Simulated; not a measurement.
# AgTiO2, PBEsol with spin-orbit coupling: a self-consistent calculation at fixed positions

Program: an electronic-structure code (development build), plane waves with its own PAW datasets. The cell is a known structure type with other elements put in, then strained and with its atoms displaced. It was generated, and needn't be a real material.

## Input

Lengths are in Å, energies in eV and positions fractional. Keys for the starting density, mixing and convergence are left out.

```yaml
crystal:
  lattice:
    - [3.148737, 0.048019, 0.065076]
    - [-1.532783, 2.564308, -0.083911]
    - [-1.443336, 0.731953, 5.491901]
  atoms:
    - { symbol: Ag, position: [0.913385, 0.01997, 0.999656] }
    - { symbol: Ti, position: [0.461272, 0.474609, 0.521794], spin: 1, spin_axis: [0.99967, 0.01525, 0.02066] }
    - { symbol: O, position: [0.028428, 0.785873, 0.375812] }
    - { symbol: O, position: [0.851532, 0.032697, 0.695065] }
kpoints:
  mp_grid: { grid: [7, 7, 3], shift: [0.5, 0.5, 0.0] }
magnetization:
  noncollinear: true
  spin_orbit: true
scf:
  occupations: { method: fermi_dirac }
hamiltonian:
  pseudopotentials: { kind: paw_fr }
  xc: pbesol
basis:
  ecutwfc: 420
```

## Result

- Free energy: -11120.6309 eV per cell, -2780.1577 eV per atom (its zero depends on the PAW datasets)
- Energy extrapolated to zero smearing: -11120.5898 eV per cell
- Valence electrons: 43
- k-points at the start of the run: 147
- Spin: spinor wavefunctions
- Total spin moment of the cell: about (0.3, 0.0, 0.0) μB

Electrons near each atom are the smooth valence density's integral over a sphere (radii in Å: Ag 1.40, Ti 1.40, O 0.95). The spheres may overlap, only waves up to 11 Å⁻¹ are summed, and the values aren't ionic charges. The spin moments are the program's own, under a smooth weight round each atom that overlaps its neighbours', so an atom can show some of a neighbour's spin and they needn't add up to the total.

| Atom | Electrons | Spin moment (x, y, z), μB |
|---|---|---|
| Ag 1 | 18.84 | 0.02, 0.00, 0.00 |
| Ti 2 | 12.21 | 0.25, 0.00, 0.01 |
| O 3 | 5.82 | 0.05, 0.00, 0.00 |
| O 4 | 6.01 | 0.05, 0.00, 0.00 |

Long-wave Fourier components of the smooth valence density, as its integral over the cell times exp(-iG·r), in electrons:

| h k l | d, Å | Re | Im |
|---|---|---|---|
| 0 0 1 | 5.535 | 0.90 | 2.70 |
| 0 0 2 | 2.767 | 15.4 | -0.29 |
| 1 0 0 | 2.698 | 9.94 | 6.97 |
| 1 -1 -1 | 2.594 | 8.00 | 5.63 |
| 1 0 -1 | 2.579 | 15.4 | 8.01 |
| 0 1 0 | 2.571 | 9.41 | 0.70 |
| 1 -1 0 | 2.566 | 16.8 | 7.01 |
| 0 1 1 | 2.441 | 17.9 | -0.62 |
| 1 0 1 | 2.296 | 7.67 | 4.73 |
| 0 1 -1 | 2.235 | 10.1 | -4.48 |
| 1 -1 -2 | 2.178 | 5.93 | 6.00 |
| 1 -1 1 | 2.131 | -3.87 | 8.46 |
| 1 0 -2 | 2.091 | -0.51 | -1.93 |
| 0 1 2 | 2.002 | -2.10 | -1.19 |

This state isn't known to be the ground state.
